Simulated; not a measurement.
# Nd3BCe, RPBE: a self-consistent calculation at fixed positions

Program: an electronic-structure code (development build), plane waves with its own PAW datasets. The cell is a known structure type with other elements put in, at an estimated volume. It was generated, and needn't be a real material.

## Input

Lengths are in Å, energies in eV and positions fractional. Keys for the starting density, mixing and convergence are left out.

```yaml
crystal:
  lattice:
    - [5.225612, 0.0, 0.0]
    - [0.0, 5.225612, 0.0]
    - [0.0, 0.0, 5.225612]
  atoms:
    - { symbol: Nd, position: [0.0, 0.5, 0.5] }
    - { symbol: Nd, position: [0.5, 0.0, 0.5] }
    - { symbol: Nd, position: [0.5, 0.5, 0.0] }
    - { symbol: B, position: [0.5, 0.5, 0.5] }
    - { symbol: Ce, position: [0.0, 0.0, 0.0] }
kpoints:
  mp_grid: { grid: [4, 4, 4], shift: [0.5, 0.5, 0.5] }
magnetization:
  spin_polarized: false
scf:
  occupations: { method: fermi_dirac }
  lower_state_search: "off"
hamiltonian:
  pseudopotentials: { kind: paw }
  xc: rpbe
basis:
  ecutwfc: 420
```

## Result

- Free energy: -28760.5843 eV per cell, -5752.1169 eV per atom (its zero depends on the PAW datasets)
- Energy extrapolated to zero smearing: -28759.7304 eV per cell
- Valence electrons: 57
- k-points at the start of the run: 4
- Spin: not polarised

Electrons near each atom are the smooth valence density's integral over a sphere (radii in Å: Nd 1.40, B 1.15, Ce 1.40). The spheres may overlap, only waves up to 11 Å⁻¹ are summed, and the values aren't ionic charges.

| Atom | Electrons |
|---|---|
| Nd 1 | 11.59 |
| Nd 2 | 11.59 |
| Nd 3 | 11.59 |
| B 4 | 2.68 |
| Ce 5 | 9.35 |

Long-wave Fourier components of the smooth valence density, as its integral over the cell times exp(-iG·r), in electrons:

| h k l | d, Å | Re | Im |
|---|---|---|---|
| 0 0 1 | 5.226 | -4.57 | 0.00 |
| 0 1 0 | 5.226 | -4.57 | 0.00 |
| 1 0 0 | 5.226 | -4.57 | 0.00 |
| 0 1 1 | 3.695 | -0.13 | 0.00 |
| 0 1 -1 | 3.695 | -0.13 | 0.00 |
| 1 0 1 | 3.695 | -0.13 | 0.00 |
| 1 0 -1 | 3.695 | -0.13 | 0.00 |
| 1 1 0 | 3.695 | -0.13 | 0.00 |
| 1 -1 0 | 3.695 | -0.13 | 0.00 |
| 1 1 1 | 3.017 | 22.8 | 0.00 |
| 1 1 -1 | 3.017 | 22.8 | 0.00 |
| 1 -1 1 | 3.017 | 22.8 | 0.00 |
| 1 -1 -1 | 3.017 | 22.8 | 0.00 |
| 0 0 2 | 2.613 | 20.7 | 0.00 |

This state isn't known to be the ground state.
